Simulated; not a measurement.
# WBr6Rb2, PBEsol: a self-consistent calculation at fixed positions

Program: an electronic-structure code (development build), plane waves with its own PAW datasets. The cell is a known structure type with other elements put in, then strained and with its atoms displaced. It was generated, and needn't be a real material.

## Input

Lengths are in Å, energies in eV and positions fractional. Keys for the starting density, mixing and convergence are left out.

```yaml
crystal:
  lattice:
    - [0.026855, 5.33547, 5.367543]
    - [5.37635, -0.023993, 5.418391]
    - [5.380895, 5.390862, -0.028538]
  atoms:
    - { symbol: W, position: [0.991092, 0.003172, 0.999577] }
    - { symbol: Br, position: [0.768626, 0.236201, 0.234066] }
    - { symbol: Br, position: [0.23873, 0.765293, 0.232532] }
    - { symbol: Br, position: [0.247107, 0.756438, 0.764756] }
    - { symbol: Br, position: [0.767916, 0.231862, 0.76495] }
    - { symbol: Br, position: [0.235587, 0.238099, 0.769883] }
    - { symbol: Br, position: [0.764399, 0.766271, 0.231123] }
    - { symbol: Rb, position: [0.249543, 0.246079, 0.257615] }
    - { symbol: Rb, position: [0.749568, 0.748971, 0.755358] }
kpoints:
  mp_grid: { grid: [3, 3, 3], shift: [0.5, 0.0, 0.0] }
magnetization:
  spin_polarized: false
scf:
  occupations: { method: fermi_dirac }
  lower_state_search: "off"
hamiltonian:
  pseudopotentials: { kind: paw }
  xc: pbesol
basis:
  ecutwfc: 420
```

## Result

- Free energy: -33118.5499 eV per cell, -3679.8389 eV per atom (its zero depends on the PAW datasets)
- Energy extrapolated to zero smearing: -33118.3963 eV per cell
- Valence electrons: 74
- k-points at the start of the run: 14
- Spin: not polarised

Electrons near each atom are the smooth valence density's integral over a sphere (radii in Å: W 1.40, Br 1.40, Rb 1.40). The spheres may overlap, only waves up to 11 Å⁻¹ are summed, and the values aren't ionic charges.

| Atom | Electrons |
|---|---|
| W 1 | 12.29 |
| Br 2 | 6.11 |
| Br 3 | 6.09 |
| Br 4 | 6.08 |
| Br 5 | 6.13 |
| Br 6 | 6.08 |
| Br 7 | 6.11 |
| Rb 8 | 7.43 |
| Rb 9 | 7.43 |

Long-wave Fourier components of the smooth valence density, as its integral over the cell times exp(-iG·r), in electrons:

| h k l | d, Å | Re | Im |
|---|---|---|---|
| 0 0 1 | 6.249 | 15.3 | 0.05 |
| 0 1 0 | 6.242 | 14.8 | -0.18 |
| 1 1 1 | 6.205 | 14.4 | 0.36 |
| 1 0 0 | 6.164 | 14.5 | 0.50 |
| 1 1 0 | 5.407 | 8.53 | -0.11 |
| 1 0 1 | 5.375 | 8.54 | 0.78 |
| 0 1 1 | 5.365 | 8.47 | -0.14 |
| 0 1 -1 | 3.840 | 11.9 | 0.63 |
| 1 2 1 | 3.816 | 11.7 | 0.38 |
| 1 1 2 | 3.808 | 11.7 | -0.34 |
| 1 0 -1 | 3.800 | 11.8 | 1.13 |
| 1 -1 0 | 3.786 | 11.7 | 1.49 |
| 2 1 1 | 3.784 | 11.6 | 0.41 |
| 1 2 0 | 3.272 | 7.15 | 0.18 |

This state isn't known to be the ground state.
